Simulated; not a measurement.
# Au2Sc2Ge2, HSE06: a self-consistent calculation at fixed positions

Program: an electronic-structure code (development build), plane waves with its own PAW datasets. The cell is a crystal's, with a point defect. It was generated, and needn't be a real material.

## Input

Lengths are in Å, energies in eV and positions fractional. Keys for the starting density, mixing and convergence are left out.

```yaml
crystal:
  lattice:
    - [2.136277, 3.669729, -0.100426]
    - [-2.165621, 3.686671, -0.086241]
    - [-0.02254, -0.171252, 6.851583]
  atoms:
    - { symbol: Au, position: [0.987505, 0.981156, 0.982964] }
    - { symbol: Sc, position: [0.996523, 0.984745, 0.486014] }
    - { symbol: Ge, position: [0.335363, 0.341019, 0.291029] }
    - { symbol: Ge, position: [0.688434, 0.666426, 0.818364] }
    - { symbol: Sc, position: [0.364049, 0.355485, 0.701464] }
    - { symbol: Au, position: [0.676497, 0.67046, 0.183107] }
kpoints:
  mp_grid: { grid: [3, 3, 2], shift: [0, 0, 0] }
magnetization:
  spin_polarized: false
scf:
  occupations: { method: fermi_dirac }
hamiltonian:
  pseudopotentials: { kind: paw }
  xc: hse06
basis:
  ecutwfc: 420
```

## Result

The hybrid ran on the mesh above. Its free energy and density were then corrected to a 5×5×3 mesh, by adding the change that a PBE run showed between the two meshes.

- Free energy: -39168.6720 eV per cell, -6528.1120 eV per atom (its zero depends on the PAW datasets)
- Valence electrons: 88
- k-points at the start of the run: 10
- Spin: not polarised

Electrons near each atom are the smooth valence density's integral over a sphere (radii in Å: Au 1.40, Sc 1.40, Ge 1.40). The spheres may overlap, only waves up to 11 Å⁻¹ are summed, and the values aren't ionic charges.

| Atom | Electrons |
|---|---|
| Au 1 | 17.97 |
| Sc 2 | 9.52 |
| Ge 3 | 13.19 |
| Ge 4 | 13.37 |
| Sc 5 | 9.83 |
| Au 6 | 18.15 |

Long-wave Fourier components of the smooth valence density, as the integral over the cell of the density times exp(-iG·r), in electrons:

| h k l | d, Å | Re | Im |
|---|---|---|---|
| 0 0 1 | 6.845 | 13.7 | -6.23 |
| 0 1 0 | 3.726 | -1.51 | 8.88 |
| 1 0 0 | 3.699 | 0.39 | 8.71 |
| 1 1 0 | 3.675 | 0.07 | 0.67 |
| 0 0 2 | 3.422 | -10.7 | 3.39 |
| 1 1 -1 | 3.308 | 1.57 | -15.2 |
| 0 1 -1 | 3.300 | 5.16 | 9.89 |
| 1 0 -1 | 3.298 | 6.64 | 10.0 |
| 0 1 1 | 3.246 | 2.68 | 15.7 |
| 1 0 1 | 3.213 | 2.58 | 16.1 |
| 1 1 1 | 3.172 | 2.05 | -5.27 |
| 1 1 -2 | 2.570 | 28.8 | -0.52 |
| 1 0 -2 | 2.552 | 25.2 | -4.23 |
| 0 1 -2 | 2.545 | 26.1 | -2.12 |

This state isn't known to be the ground state.
